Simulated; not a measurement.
# PrSnI2, a composed functional: a self-consistent calculation at fixed positions

Program: an electronic-structure code (development build), plane waves with its own PAW datasets. The cell is a known structure type with other elements put in, then strained and with its atoms displaced. It was generated, and needn't be a real material.

## Input

Lengths are in Å, energies in eV and positions fractional. Keys for the starting density, mixing and convergence are left out.

```yaml
crystal:
  lattice:
    - [0.184715, 4.006258, 4.031511]
    - [3.953096, 0.105482, 4.110743]
    - [3.894453, 4.026847, 0.164126]
  atoms:
    - { symbol: Pr, position: [0.513856, 0.518618, 0.480647] }
    - { symbol: Sn, position: [0.017708, 0.987329, 0.995248] }
    - { symbol: I, position: [0.259883, 0.260946, 0.223751] }
    - { symbol: I, position: [0.724624, 0.760334, 0.784376] }
kpoints:
  mp_grid: { grid: [4, 4, 4], shift: [0.0, 0.0, 0.0] }
magnetization:
  spin_polarized: false
scf:
  occupations: { method: tetrahedron }
  lower_state_search: "off"
hamiltonian:
  pseudopotentials: { kind: paw }
  xc:
    exchange: { pbe: { weight: 1.0, kappa: 0.57, mu: 0.1556 } }
    correlation: pbesol
basis:
  ecutwfc: 420
```

## Result

- Free energy: -27768.5594 eV per cell, -6942.1398 eV per atom (its zero depends on the PAW datasets)
- Valence electrons: 61
- k-points at the start of the run: 36
- Spin: not polarised

Electrons near each atom are the smooth valence density's integral over a sphere (radii in Å: Pr 1.40, Sn 1.40, I 1.40). The spheres may overlap, only waves up to 11 Å⁻¹ are summed, and the values aren't ionic charges.

| Atom | Electrons |
|---|---|
| Pr 1 | 10.39 |
| Sn 2 | 12.13 |
| I 3 | 15.12 |
| I 4 | 15.12 |

Long-wave Fourier components of the smooth valence density, as its integral over the cell times exp(-iG·r), in electrons:

| h k l | d, Å | Re | Im |
|---|---|---|---|
| 1 1 1 | 4.709 | 0.01 | 0.82 |
| 0 1 0 | 4.545 | 2.10 | 1.88 |
| 0 0 1 | 4.454 | 7.18 | -0.85 |
| 1 0 0 | 4.419 | -0.75 | -0.60 |
| 1 1 0 | 3.983 | -7.01 | -1.46 |
| 1 0 1 | 3.962 | -6.94 | -1.10 |
| 0 1 1 | 3.825 | -6.53 | 3.28 |
| 1 2 1 | 2.848 | 31.9 | -2.57 |
| 2 1 1 | 2.837 | 32.1 | -1.66 |
| 1 1 2 | 2.796 | 30.8 | -0.86 |
| 0 1 -1 | 2.781 | 30.9 | -1.59 |
| 1 -1 0 | 2.709 | 30.3 | 0.87 |
| 1 0 -1 | 2.677 | 29.1 | -0.71 |
| 2 2 1 | 2.455 | 2.20 | 0.98 |

This state isn't known to be the ground state.
